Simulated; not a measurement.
# Yb2N2Re, PBE0: a self-consistent calculation at fixed positions

Program: an electronic-structure code (development build), plane waves with its own PAW datasets. The cell is a crystal's, with a point defect. It was generated, and needn't be a real material.

## Input

Lengths are in Å, energies in eV and positions fractional. Keys for the starting density, mixing and convergence are left out.

```yaml
crystal:
  lattice:
    - [0.11288, 3.889921, -0.013747]
    - [3.597177, 0.11288, -0.006497]
    - [1.865886, 2.024374, -6.250002]
  atoms:
    - { symbol: Yb, position: [0.971419, 0.993425, 0.037374] }
    - { symbol: "N", position: [0.232104, 0.70802, 0.49669] }
    - { symbol: "N", position: [0.753166, 0.234207, 0.543676] }
    - { symbol: Re, position: [0.391812, 0.367241, 0.311308] }
    - { symbol: Yb, position: [0.645214, 0.668345, 0.686401] }
kpoints:
  mp_grid: { grid: [3, 3, 2], shift: [0, 0, 0] }
magnetization:
  spin_polarized: false
scf:
  occupations: { method: methfessel_paxton, width: 0.074 }
hamiltonian:
  pseudopotentials: { kind: paw }
  xc: pbe0
basis:
  ecutwfc: 420
```

## Result

The hybrid ran on the mesh above. Its free energy and density were then corrected to a 5×5×3 mesh, by adding the change that a PBE run showed between the two meshes.

- Free energy: -39212.9699 eV per cell, -7842.5940 eV per atom (its zero depends on the PAW datasets)
- Valence electrons: 73
- k-points at the start of the run: 10
- Spin: not polarised

Electrons near each atom are the smooth valence density's integral over a sphere (radii in Å: Yb 1.40, N 1.02, Re 1.40). The spheres may overlap, only waves up to 11 Å⁻¹ are summed, and the values aren't ionic charges.

| Atom | Electrons |
|---|---|
| Yb 1 | 22.15 |
| N 2 | 4.83 |
| N 3 | 4.87 |
| Re 4 | 13.46 |
| Yb 5 | 22.79 |

Long-wave Fourier components of the smooth valence density, as its integral over the cell times exp(-iG·r), in electrons:

| h k l | d, Å | Re | Im |
|---|---|---|---|
| 0 0 1 | 6.240 | -1.31 | 4.06 |
| 1 0 1 | 3.716 | 4.65 | -7.63 |
| 1 0 0 | 3.701 | -0.48 | 11.9 |
| 0 1 1 | 3.455 | 4.12 | -8.93 |
| 0 1 0 | 3.449 | 2.05 | 9.24 |
| 0 0 2 | 3.120 | 3.96 | -16.0 |
| 1 0 2 | 2.849 | 41.2 | -7.57 |
| 1 0 -1 | 2.829 | 37.1 | 6.92 |
| 0 1 2 | 2.723 | 34.1 | -9.78 |
| 1 1 1 | 2.720 | 31.6 | -4.04 |
| 0 1 -1 | 2.715 | 36.6 | 3.36 |
| 1 -1 0 | 2.562 | 30.4 | 4.00 |
| 1 1 2 | 2.501 | 8.84 | 5.30 |
| 1 1 0 | 2.487 | 14.5 | -2.57 |

This state isn't known to be the ground state.
